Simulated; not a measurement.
# RhCd2, PBE0: a self-consistent calculation at fixed positions

Program: an electronic-structure code (development build), plane waves with its own PAW datasets. The cell is a known structure type with other elements put in, then strained and with its atoms displaced. It was generated, and needn't be a real material.

## Input

Lengths are in Å, energies in eV and positions fractional. Keys for the starting density, mixing and convergence are left out.

```yaml
crystal:
  lattice:
    - [4.683567, 0.001286, -0.041624]
    - [0.001286, 4.389214, -0.115176]
    - [-0.02742, -0.075873, 2.988008]
  atoms:
    - { symbol: Rh, position: [0.975234, 0.012867, 0.057321] }
    - { symbol: Cd, position: [0.960077, 0.505446, 0.407239] }
    - { symbol: Cd, position: [0.474958, 0.023437, 0.546671] }
kpoints:
  mp_grid: { grid: [3, 3, 4], shift: [0, 0, 0] }
magnetization:
  spin_polarized: false
scf:
  occupations: { method: fermi_dirac }
hamiltonian:
  pseudopotentials: { kind: paw }
  xc: pbe0
basis:
  ecutwfc: 420
```

## Result

The hybrid ran on the mesh above. Its free energy and density were then corrected to a 4×4×6 mesh, by adding the change that a PBE run showed between the two meshes.

- Free energy: -22919.1127 eV per cell, -7639.7042 eV per atom (its zero depends on the PAW datasets)
- Valence electrons: 57
- k-points at the start of the run: 19
- Spin: not polarised

Electrons near each atom are the smooth valence density's integral over a sphere (radii in Å: Rh 1.40, Cd 1.40). The spheres may overlap, only waves up to 11 Å⁻¹ are summed, and the values aren't ionic charges.

| Atom | Electrons |
|---|---|
| Rh 1 | 16.46 |
| Cd 2 | 19.02 |
| Cd 3 | 18.80 |

Long-wave Fourier components of the smooth valence density, as its integral over the cell times exp(-iG·r), in electrons:

| h k l | d, Å | Re | Im |
|---|---|---|---|
| 1 0 0 | 4.683 | 13.6 | 3.70 |
| 0 1 0 | 4.385 | 13.5 | -2.95 |
| 1 -1 0 | 3.201 | -15.8 | -5.49 |
| 1 1 0 | 3.201 | -16.4 | -2.31 |
| 0 0 1 | 2.985 | -14.0 | -7.31 |
| 1 0 -1 | 2.538 | 7.34 | 13.5 |
| 0 1 -1 | 2.529 | 6.65 | -6.01 |
| 1 0 1 | 2.497 | 12.4 | -12.1 |
| 0 1 1 | 2.410 | 7.14 | 7.02 |
| 2 0 0 | 2.341 | 27.9 | 11.2 |
| 1 1 -1 | 2.239 | 27.0 | 2.69 |
| 1 -1 1 | 2.211 | 24.8 | 7.09 |
| 0 2 0 | 2.192 | 27.6 | -4.93 |
| 1 -1 -1 | 2.156 | 24.2 | 6.94 |

This state isn't known to be the ground state.
